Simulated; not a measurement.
# Be2Te6Ge3, PBE: a self-consistent calculation at fixed positions

Program: an electronic-structure code (development build), plane waves with its own PAW datasets. The cell is a known structure type with other elements put in, then strained and with its atoms displaced. It was generated, and needn't be a real material.

## Input

Lengths are in Å, energies in eV and positions fractional. Keys for the starting density, mixing and convergence are left out.

```yaml
crystal:
  lattice:
    - [1.964207, 3.448671, 0.058862]
    - [-2.021913, 3.481987, 0.083008]
    - [-0.097385, -1.91462, 18.918566]
  atoms:
    - { symbol: Be, position: [0.98847, 0.990598, 0.989029] }
    - { symbol: Te, position: [0.055284, 0.162351, 0.2471] }
    - { symbol: Te, position: [0.406114, 0.374002, 0.113277] }
    - { symbol: Te, position: [0.656344, 0.616993, 0.919384] }
    - { symbol: Be, position: [0.352389, 0.275682, 0.821386] }
    - { symbol: Te, position: [0.875307, 0.886357, 0.73144] }
    - { symbol: Te, position: [0.788612, 0.816774, 0.436607] }
    - { symbol: Ge, position: [0.721679, 0.645914, 0.164019] }
    - { symbol: Ge, position: [0.402405, 0.337814, 0.341876] }
    - { symbol: Te, position: [0.212903, 0.183568, 0.535086] }
    - { symbol: Ge, position: [0.50096, 0.496545, 0.637518] }
kpoints:
  mp_grid: { grid: [5, 5, 1], shift: [0.5, 0.0, 0.5] }
magnetization:
  spin_polarized: false
scf:
  occupations: { method: fermi_dirac }
  lower_state_search: "off"
hamiltonian:
  pseudopotentials: { kind: paw }
  xc: pbe
basis:
  ecutwfc: 420
```

## Result

- Free energy: -54944.0347 eV per cell, -4994.9122 eV per atom (its zero depends on the PAW datasets)
- Energy extrapolated to zero smearing: -54943.9476 eV per cell
- Valence electrons: 142
- k-points at the start of the run: 13
- Spin: not polarised

Electrons near each atom are the smooth valence density's integral over a sphere (radii in Å: Be 1.31, Te 1.40, Ge 1.40). The spheres may overlap, only waves up to 11 Å⁻¹ are summed, and the values aren't ionic charges.

| Atom | Electrons |
|---|---|
| Be 1 | 1.35 |
| Te 2 | 14.36 |
| Te 3 | 14.45 |
| Te 4 | 14.10 |
| Be 5 | 1.30 |
| Te 6 | 14.09 |
| Te 7 | 14.16 |
| Ge 8 | 13.60 |
| Ge 9 | 12.89 |
| Te 10 | 14.14 |
| Ge 11 | 12.64 |

Long-wave Fourier components of the smooth valence density, as its integral over the cell times exp(-iG·r), in electrons:

| h k l | d, Å | Re | Im |
|---|---|---|---|
| 0 0 1 | 18.953 | -12.4 | -16.5 |
| 0 0 2 | 9.476 | -8.53 | -12.9 |
| 0 0 3 | 6.318 | -8.11 | 2.46 |
| 0 0 4 | 4.738 | -10.8 | 21.0 |
| 0 0 5 | 3.791 | -17.5 | 19.1 |
| 0 1 0 | 3.479 | -14.8 | -3.81 |
| 1 1 0 | 3.454 | -10.2 | 3.57 |
| 1 1 -1 | 3.448 | 9.72 | -23.8 |
| 0 1 -1 | 3.440 | 3.54 | 4.27 |
| 1 0 0 | 3.426 | -12.7 | 10.6 |
| 0 1 1 | 3.404 | -31.7 | 13.7 |
| 1 0 -1 | 3.401 | 2.44 | 10.6 |
| 1 1 1 | 3.351 | 2.77 | 0.28 |
| 1 0 1 | 3.342 | -14.4 | 11.5 |

This state isn't known to be the ground state.
